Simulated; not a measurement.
# Li3Al3O6, r2SCAN: a self-consistent calculation at fixed positions

Program: an electronic-structure code (development build), plane waves with its own PAW datasets. The cell is a slab in vacuum. It was generated, and needn't be a real material.

## Input

Lengths are in Å, energies in eV and positions fractional. Keys for the starting density, mixing and convergence are left out.

```yaml
crystal:
  lattice:
    - [2.771295, 0.0, 0.0]
    - [0.145386, -4.933327, 0.0]
    - [0.0, 0.0, 15.707484]
  atoms:
    - { symbol: Li, position: [0.888539, 0.959622, 0.036733] }
    - { symbol: Li, position: [0.403264, 0.815981, 0.177978] }
    - { symbol: Li, position: [0.937163, 0.648836, 0.328602] }
    - { symbol: Al, position: [0.379732, 0.459923, 0.03331] }
    - { symbol: Al, position: [0.915129, 0.307494, 0.179514] }
    - { symbol: Al, position: [0.396392, 0.155172, 0.324637] }
    - { symbol: O, position: [0.896305, 0.611396, 0.104125] }
    - { symbol: O, position: [0.404276, 0.446778, 0.248832] }
    - { symbol: O, position: [0.927663, 0.292522, 0.394115] }
    - { symbol: O, position: [0.384927, 0.177448, 0.111648] }
    - { symbol: O, position: [0.912192, 0.017053, 0.256435] }
    - { symbol: O, position: [0.418944, 0.864962, 0.400771] }
kpoints:
  mp_grid: { grid: [6, 4, 1], shift: [0.5, 0.5, 0.0] }
magnetization:
  spin_polarized: false
scf:
  occupations: { method: fermi_dirac }
  lower_state_search: "off"
hamiltonian:
  pseudopotentials: { kind: paw }
  xc: r2scan
basis:
  ecutwfc: 500
```

## Result

- Free energy: -5656.3722 eV per cell, -471.3644 eV per atom (its zero depends on the PAW datasets)
- Energy extrapolated to zero smearing: -5656.3022 eV per cell
- Valence electrons: 54
- k-points at the start of the run: 12
- Spin: not polarised

Electrons near each atom are the smooth valence density's integral over a sphere (radii in Å: Li 1.40, Al 1.40, O 0.95). The spheres may overlap, only waves up to 11 Å⁻¹ are summed, and the values aren't ionic charges.

| Atom | Electrons |
|---|---|
| Li 1 | 3.04 |
| Li 2 | 3.57 |
| Li 3 | 3.45 |
| Al 4 | 2.96 |
| Al 5 | 4.35 |
| Al 6 | 4.33 |
| O 7 | 5.88 |
| O 8 | 5.93 |
| O 9 | 5.59 |
| O 10 | 5.95 |
| O 11 | 5.93 |
| O 12 | 5.42 |

Long-wave Fourier components of the smooth valence density, as its integral over the cell times exp(-iG·r), in electrons:

| h k l | d, Å | Re | Im |
|---|---|---|---|
| 0 0 1 | 15.707 | 4.74 | -37.9 |
| 0 0 2 | 7.854 | -7.31 | -1.73 |
| 0 0 3 | 5.236 | 2.54 | -10.1 |
| 0 1 0 | 4.933 | 1.11 | -3.48 |
| 0 1 1 | 4.707 | -5.22 | -0.59 |
| 0 1 -1 | 4.707 | 0.54 | 0.69 |
| 0 1 2 | 4.178 | 0.63 | 4.08 |
| 0 1 -2 | 4.178 | 0.50 | -0.87 |
| 0 0 4 | 3.927 | -7.32 | -1.81 |
| 0 1 3 | 3.591 | 1.36 | -0.65 |
| 0 1 -3 | 3.591 | 0.48 | 0.98 |
| 0 0 5 | 3.142 | 0.47 | -5.10 |
| 0 1 4 | 3.072 | 1.05 | 1.44 |
| 0 1 -4 | 3.072 | 0.70 | -1.65 |

This state isn't known to be the ground state.
